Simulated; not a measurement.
# Sb10Pr5Ni10, PBE: a self-consistent calculation at fixed positions

Program: an electronic-structure code (development build), plane waves with its own PAW datasets. The cell is a slab in vacuum. It was generated, and needn't be a real material.

## Input

Lengths are in Å, energies in eV and positions fractional. Keys for the starting density, mixing and convergence are left out.

```yaml
crystal:
  lattice:
    - [4.39949, 0.0, 0.0]
    - [2.104199, 8.243834, 0.0]
    - [0.0, 0.0, 24.390347]
  atoms:
    - { symbol: Sb, position: [0.233966, 0.505819, 0.069703] }
    - { symbol: Sb, position: [0.999521, 0.937024, 0.180346] }
    - { symbol: Sb, position: [0.822741, 0.384564, 0.289798] }
    - { symbol: Sb, position: [0.554563, 0.819195, 0.400725] }
    - { symbol: Sb, position: [0.370404, 0.220648, 0.517054] }
    - { symbol: Sb, position: [0.520431, 0.897275, 0.043307] }
    - { symbol: Sb, position: [0.303742, 0.342064, 0.1533] }
    - { symbol: Sb, position: [0.10336, 0.767139, 0.270943] }
    - { symbol: Sb, position: [0.881455, 0.172795, 0.369887] }
    - { symbol: Sb, position: [0.678281, 0.623025, 0.478254] }
    - { symbol: Pr, position: [0.873761, 0.195313, 0.056424] }
    - { symbol: Pr, position: [0.670594, 0.650974, 0.167285] }
    - { symbol: Pr, position: [0.460424, 0.08661, 0.277908] }
    - { symbol: Pr, position: [0.231968, 0.502901, 0.387749] }
    - { symbol: Pr, position: [0.009423, 0.924818, 0.499686] }
    - { symbol: Ni, position: [0.099327, 0.819282, 0.077879] }
    - { symbol: Ni, position: [0.84976, 0.247403, 0.187998] }
    - { symbol: Ni, position: [0.648428, 0.687051, 0.303675] }
    - { symbol: Ni, position: [0.440692, 0.101445, 0.413921] }
    - { symbol: Ni, position: [0.225617, 0.526787, 0.51996] }
    - { symbol: Ni, position: [0.719615, 0.611435, 0.029655] }
    - { symbol: Ni, position: [0.499363, 0.044911, 0.143094] }
    - { symbol: Ni, position: [0.267068, 0.459795, 0.249616] }
    - { symbol: Ni, position: [0.06164, 0.897336, 0.358928] }
    - { symbol: Ni, position: [0.828232, 0.304731, 0.466904] }
kpoints:
  mp_grid: { grid: [4, 3, 1], shift: [0.5, 0.5, 0.0] }
magnetization:
  spin_polarized: false
scf:
  occupations: { method: gaussian, width: 0.038 }
  lower_state_search: "off"
hamiltonian:
  pseudopotentials: { kind: paw }
  xc: pbe
basis:
  ecutwfc: 420
```

## Result

- Free energy: -157917.4773 eV per cell, -6316.6991 eV per atom (its zero depends on the PAW datasets)
- Energy extrapolated to zero smearing: -157917.4299 eV per cell
- Valence electrons: 395
- k-points at the start of the run: 6
- Spin: not polarised

Electrons near each atom are the smooth valence density's integral over a sphere (radii in Å: Sb 1.40, Pr 1.40, Ni 1.38). The spheres may overlap, only waves up to 11 Å⁻¹ are summed, and the values aren't ionic charges.

| Atom | Electrons |
|---|---|
| Sb 1 | 13.43 |
| Sb 2 | 13.42 |
| Sb 3 | 13.43 |
| Sb 4 | 13.55 |
| Sb 5 | 13.21 |
| Sb 6 | 13.37 |
| Sb 7 | 13.55 |
| Sb 8 | 13.49 |
| Sb 9 | 13.51 |
| Sb 10 | 13.43 |
| Pr 11 | 10.37 |
| Pr 12 | 10.40 |
| Pr 13 | 10.43 |
| Pr 14 | 10.39 |
| Pr 15 | 10.37 |
| Ni 16 | 17.80 |
| Ni 17 | 17.75 |
| Ni 18 | 17.87 |
| Ni 19 | 17.86 |
| Ni 20 | 17.51 |
| Ni 21 | 17.58 |
| Ni 22 | 17.79 |
| Ni 23 | 17.82 |
| Ni 24 | 18.10 |
| Ni 25 | 17.59 |

Long-wave Fourier components of the smooth valence density, as the integral over the cell of the density times exp(-iG·r), in electrons:

| h k l | d, Å | Re | Im |
|---|---|---|---|
| 0 0 1 | 24.390 | -37.7 | -223 |
| 0 0 2 | 12.195 | 34.5 | -9.87 |
| 0 1 0 | 8.244 | -3.49 | 4.61 |
| 0 0 3 | 8.130 | -30.1 | -62.9 |
| 0 1 1 | 7.810 | 6.77 | 14.2 |
| 0 1 -1 | 7.810 | 3.22 | 30.6 |
| 0 1 2 | 6.830 | -13.0 | 14.5 |
| 0 1 -2 | 6.830 | 1.30 | -0.82 |
| 0 0 4 | 6.098 | 27.1 | -24.7 |
| 0 1 3 | 5.789 | 15.5 | 13.8 |
| 0 1 -3 | 5.789 | -4.83 | 86.8 |
| 0 1 4 | 4.902 | -12.2 | 26.3 |
| 0 1 -4 | 4.902 | -112 | -18.8 |
| 0 0 5 | 4.878 | -27.0 | -23.3 |

This state isn't known to be the ground state. Spin polarisation was switched off, and a magnetic state may lie much lower.
